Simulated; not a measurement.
# Sc, r2SCAN: a self-consistent calculation at fixed positions

Program: an electronic-structure code (development build), plane waves with its own PAW datasets. The system is an isolated atom, molecule or cluster in a periodic box.

## Input

Lengths are in Å, energies in eV and positions fractional. Keys for the starting density, mixing and convergence are left out.

```yaml
crystal:
  lattice:
    - [8.039679, 0.0, 0.0]
    - [0.0, 8.332343, 0.0]
    - [0.0, 0.0, 7.915535]
  atoms:
    - { symbol: Sc, position: [0.5, 0.5, 0.5], spin: 1.0 }
kpoints:
  mp_grid: { grid: [1, 1, 1], shift: [0.0, 0.0, 0.0] }
magnetization:
  spin_polarized: true
scf:
  occupations: { method: fermi_dirac, width: 0.0871 }
hamiltonian:
  pseudopotentials: { kind: paw }
  xc: r2scan
basis:
  ecutwfc: 500
```

## Result

- Free energy: -2136.7681 eV per cell, -2136.7681 eV per atom (its zero depends on the PAW datasets)
- Energy extrapolated to zero smearing: -2136.7676 eV per cell
- Valence electrons: 11
- k-points at the start of the run: 1
- Spin: collinear
- Total spin moment of the cell: about 1.0 μB

Electrons near each atom are the smooth valence density's integral over a sphere (radii in Å: Sc 1.40). The spheres may overlap, only waves up to 11 Å⁻¹ are summed, and the values aren't ionic charges. The spin moments are the program's own, from other spheres that don't overlap.

| Atom | Electrons | Spin moment, μB |
|---|---|---|
| Sc 1 | 9.25 | 1.01 |

Long-wave Fourier components of the smooth valence density, as its integral over the cell times exp(-iG·r), in electrons:

| h k l | d, Å | Re | Im |
|---|---|---|---|
| 0 1 0 | 8.332 | -9.86 | 0.00 |
| 1 0 0 | 8.040 | -9.77 | 0.00 |
| 0 0 1 | 7.915 | -9.74 | 0.00 |
| 1 1 0 | 5.786 | 8.95 | 0.00 |
| 1 -1 0 | 5.786 | 8.95 | 0.00 |
| 0 1 1 | 5.739 | 8.92 | 0.00 |
| 0 1 -1 | 5.739 | 8.92 | 0.00 |
| 1 0 1 | 5.641 | 8.83 | 0.00 |
| 1 0 -1 | 5.641 | 8.83 | 0.00 |
| 1 1 1 | 4.671 | -8.20 | 0.00 |
| 1 1 -1 | 4.671 | -8.20 | 0.00 |
| 1 -1 1 | 4.671 | -8.20 | 0.00 |
| 1 -1 -1 | 4.671 | -8.20 | 0.00 |
| 0 2 0 | 4.166 | 7.90 | 0.00 |

A later search on this cell and these settings reached a state 2.6 meV per atom lower, so the state above isn't the ground state.
